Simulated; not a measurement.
# Sn3O4I3P, a composed functional: a self-consistent calculation at fixed positions

Program: an electronic-structure code (development build), plane waves with its own PAW datasets. The cell is a known structure type with other elements put in, then strained and with its atoms displaced. It was generated, and needn't be a real material.

## Input

Lengths are in Å, energies in eV and positions fractional. Keys for the starting density, mixing and convergence are left out.

```yaml
crystal:
  lattice:
    - [6.938647, 4.000664, 1.818142]
    - [-6.951387, 4.0156, 1.833771]
    - [0.006564, -8.015621, 1.824521]
  atoms:
    - { symbol: Sn, position: [0.624814, 0.612709, 0.265928] }
    - { symbol: Sn, position: [0.286615, 0.65814, 0.644504] }
    - { symbol: Sn, position: [0.621055, 0.253746, 0.619641] }
    - { symbol: O, position: [0.204541, 0.193912, 0.003968] }
    - { symbol: O, position: [0.976457, 0.183027, 0.188502] }
    - { symbol: O, position: [0.189802, 0.970363, 0.172359] }
    - { symbol: I, position: [0.355557, 0.487811, 0.813671] }
    - { symbol: I, position: [0.819734, 0.364992, 0.470829] }
    - { symbol: I, position: [0.49824, 0.833959, 0.377927] }
    - { symbol: O, position: [0.664689, 0.647205, 0.661669] }
    - { symbol: P, position: [0.996157, 0.99706, 0.98587] }
kpoints:
  mp_grid: { grid: [4, 4, 4], shift: [0.5, 0.5, 0.5] }
magnetization:
  spin_polarized: false
scf:
  occupations: { method: fermi_dirac }
  lower_state_search: "off"
hamiltonian:
  pseudopotentials: { kind: paw }
  xc: { exchange: rpw86, correlation: pbe }
basis:
  ecutwfc: 420
```

## Result

- Free energy: -43972.3762 eV per cell, -3997.4887 eV per atom (its zero depends on the PAW datasets)
- Energy extrapolated to zero smearing: -43972.3761 eV per cell
- Valence electrons: 122
- k-points at the start of the run: 32
- Spin: not polarised

Electrons near each atom are the smooth valence density's integral over a sphere (radii in Å: Sn 1.40, O 0.95, I 1.40, P 1.39). The spheres may overlap, only waves up to 11 Å⁻¹ are summed, and the values aren't ionic charges.

| Atom | Electrons |
|---|---|
| Sn 1 | 12.18 |
| Sn 2 | 12.26 |
| Sn 3 | 12.26 |
| O 4 | 5.68 |
| O 5 | 5.52 |
| O 6 | 5.54 |
| I 7 | 15.32 |
| I 8 | 15.29 |
| I 9 | 15.35 |
| O 10 | 5.50 |
| P 11 | 5.76 |

Long-wave Fourier components of the smooth valence density, as its integral over the cell times exp(-iG·r), in electrons:

| h k l | d, Å | Re | Im |
|---|---|---|---|
| 0 1 -1 | 6.949 | 6.79 | 17.4 |
| 1 -1 0 | 6.945 | 1.50 | 17.6 |
| 1 0 -1 | 6.936 | 3.02 | -19.6 |
| 0 1 0 | 4.989 | -21.0 | 1.17 |
| 0 0 1 | 4.983 | -23.4 | 0.69 |
| 1 0 0 | 4.980 | -25.2 | 1.34 |
| 1 -1 -1 | 4.051 | 36.1 | 3.05 |
| 1 1 -1 | 4.049 | 33.4 | -2.05 |
| 1 -1 1 | 4.047 | 31.1 | -3.47 |
| 1 -2 1 | 4.013 | -10.8 | 12.1 |
| 1 1 -2 | 4.008 | -15.9 | 12.9 |
| 2 -1 -1 | 4.005 | -13.8 | -15.5 |
| 1 -2 0 | 3.503 | 12.1 | -14.3 |
| 0 2 -1 | 3.503 | 11.8 | -15.3 |

This state isn't known to be the ground state.
